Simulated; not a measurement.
# Cl6HfTe4, BLYP: a self-consistent calculation at fixed positions

Program: an electronic-structure code (development build), plane waves with its own PAW datasets. The cell is strained, with displaced atoms. It was generated, and needn't be a real material.

## Input

Lengths are in Å, energies in eV and positions fractional. Keys for the starting density, mixing and convergence are left out.

```yaml
crystal:
  lattice:
    - [7.000606, 0.11146, -0.069791]
    - [0.759108, 6.739421, -0.179367]
    - [1.966706, 1.834015, 7.354207]
  atoms:
    - { symbol: Cl, position: [0.131746, 0.645873, 0.110608] }
    - { symbol: Cl, position: [0.885326, 0.347313, 0.883681] }
    - { symbol: Hf, position: [0.998189, 0.008841, 9.2e-05] }
    - { symbol: Cl, position: [0.224976, 0.019021, 0.699388] }
    - { symbol: Cl, position: [0.790457, 0.975431, 0.30892] }
    - { symbol: Cl, position: [0.279618, 0.127882, 0.082912] }
    - { symbol: Cl, position: [0.735435, 0.880517, 0.910232] }
    - { symbol: Te, position: [0.506185, 0.416544, 0.28795] }
    - { symbol: Te, position: [0.498593, 0.590919, 0.717153] }
    - { symbol: Te, position: [0.277015, 0.683401, 0.454207] }
    - { symbol: Te, position: [0.711343, 0.321354, 0.548306] }
kpoints:
  mp_grid: { grid: [3, 3, 3], shift: [0.0, 0.0, 0.5] }
magnetization:
  spin_polarized: false
scf:
  occupations: { method: fermi_dirac, width: 0.0527 }
  lower_state_search: "off"
hamiltonian:
  pseudopotentials: { kind: paw }
  xc: blyp
basis:
  ecutwfc: 420
```

## Result

- Free energy: -50251.9462 eV per cell, -4568.3587 eV per atom (its zero depends on the PAW datasets)
- Energy extrapolated to zero smearing: -50251.9462 eV per cell
- Valence electrons: 132
- k-points at the start of the run: 14
- Spin: not polarised

Electrons near each atom are the smooth valence density's integral over a sphere (radii in Å: Cl 1.28, Hf 1.40, Te 1.40). The spheres may overlap, only waves up to 11 Å⁻¹ are summed, and the values aren't ionic charges.

| Atom | Electrons |
|---|---|
| Cl 1 | 6.22 |
| Cl 2 | 6.27 |
| Hf 3 | 23.92 |
| Cl 4 | 6.24 |
| Cl 5 | 6.24 |
| Cl 6 | 6.22 |
| Cl 7 | 6.24 |
| Te 8 | 14.05 |
| Te 9 | 14.02 |
| Te 10 | 14.00 |
| Te 11 | 14.06 |

Long-wave Fourier components of the smooth valence density, as its integral over the cell times exp(-iG·r), in electrons:

| h k l | d, Å | Re | Im |
|---|---|---|---|
| 0 0 1 | 7.417 | 6.21 | 0.80 |
| 1 0 0 | 6.769 | -0.75 | -0.08 |
| 0 1 0 | 6.575 | 1.48 | -0.73 |
| 1 0 1 | 5.670 | 30.2 | -0.65 |
| 0 1 1 | 5.540 | 33.1 | -1.26 |
| 1 1 0 | 4.902 | 61.4 | -0.69 |
| 1 1 1 | 4.870 | 14.3 | -1.74 |
| 1 -1 0 | 4.550 | 21.6 | 0.99 |
| 1 0 -1 | 4.522 | 41.7 | -0.04 |
| 0 1 -1 | 4.471 | 36.4 | -2.03 |
| 1 -1 1 | 3.884 | 24.8 | 2.18 |
| 1 -1 -1 | 3.873 | 33.9 | 2.85 |
| 0 0 2 | 3.708 | 16.4 | 0.90 |
| 1 0 2 | 3.610 | 26.1 | 0.28 |

This state isn't known to be the ground state.
